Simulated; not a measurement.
# Cl8Zn2In4, a composed functional: a self-consistent calculation at fixed positions

Program: an electronic-structure code (development build), plane waves with its own PAW datasets. The cell is a known structure type with other elements put in, at an estimated volume. It was generated, and needn't be a real material.

## Input

Lengths are in Å, energies in eV and positions fractional. Keys for the starting density, mixing and convergence are left out.

```yaml
crystal:
  lattice:
    - [0.0, 5.57954, 5.57954]
    - [5.57954, 0.0, 5.57954]
    - [5.57954, 5.57954, 0.0]
  atoms:
    - { symbol: Cl, position: [0.383, 0.383, 0.383] }
    - { symbol: Cl, position: [0.399, 0.867, 0.867] }
    - { symbol: Cl, position: [0.383, 0.383, 0.851] }
    - { symbol: Cl, position: [0.867, 0.399, 0.867] }
    - { symbol: Cl, position: [0.851, 0.383, 0.383] }
    - { symbol: Cl, position: [0.867, 0.867, 0.867] }
    - { symbol: Cl, position: [0.383, 0.851, 0.383] }
    - { symbol: Cl, position: [0.867, 0.867, 0.399] }
    - { symbol: Zn, position: [0.5, 0.5, 0.5] }
    - { symbol: Zn, position: [0.75, 0.75, 0.75] }
    - { symbol: In, position: [0.125, 0.125, 0.125] }
    - { symbol: In, position: [0.625, 0.125, 0.125] }
    - { symbol: In, position: [0.125, 0.125, 0.625] }
    - { symbol: In, position: [0.125, 0.625, 0.125] }
kpoints:
  mp_grid: { grid: [3, 3, 3], shift: [0.0, 0.0, 0.0] }
magnetization:
  spin_polarized: false
scf:
  occupations: { method: fermi_dirac }
  lower_state_search: "off"
hamiltonian:
  pseudopotentials: { kind: paw }
  xc: { exchange: r2scan, correlation: pbesol }
basis:
  ecutwfc: 500
```

## Result

- Free energy: -37849.9954 eV per cell, -2703.5711 eV per atom (its zero depends on the PAW datasets)
- Energy extrapolated to zero smearing: -37849.9914 eV per cell
- Valence electrons: 132
- k-points at the start of the run: 4
- Spin: not polarised

Electrons near each atom are the smooth valence density's integral over a sphere (radii in Å: Cl 1.28, Zn 1.40, In 1.40). The spheres may overlap, only waves up to 11 Å⁻¹ are summed, and the values aren't ionic charges.

| Atom | Electrons |
|---|---|
| Cl 1 | 6.31 |
| Cl 2 | 6.31 |
| Cl 3 | 6.31 |
| Cl 4 | 6.31 |
| Cl 5 | 6.31 |
| Cl 6 | 6.31 |
| Cl 7 | 6.31 |
| Cl 8 | 6.31 |
| Zn 9 | 11.45 |
| Zn 10 | 11.45 |
| In 11 | 11.34 |
| In 12 | 11.34 |
| In 13 | 11.34 |
| In 14 | 11.34 |

Long-wave Fourier components of the smooth valence density, as its integral over the cell times exp(-iG·r), in electrons:

| h k l | d, Å | Re | Im |
|---|---|---|---|
| 0 0 1 | 6.443 | 2.45 | -2.45 |
| 0 1 0 | 6.443 | 2.45 | -2.45 |
| 1 0 0 | 6.443 | 2.45 | -2.45 |
| 1 1 1 | 6.443 | 2.45 | 2.45 |
| 0 1 -1 | 3.945 | 19.1 | 0.00 |
| 1 0 -1 | 3.945 | 19.1 | 0.00 |
| 1 1 2 | 3.945 | 19.1 | 0.00 |
| 1 2 1 | 3.945 | 19.1 | 0.00 |
| 1 -1 0 | 3.945 | 19.1 | 0.00 |
| 2 1 1 | 3.945 | 19.1 | 0.00 |
| 0 1 2 | 3.365 | -21.2 | -21.2 |
| 0 2 1 | 3.365 | -21.2 | -21.2 |
| 1 0 2 | 3.365 | -21.2 | -21.2 |
| 1 1 -1 | 3.365 | -21.2 | 21.2 |

This state isn't known to be the ground state.
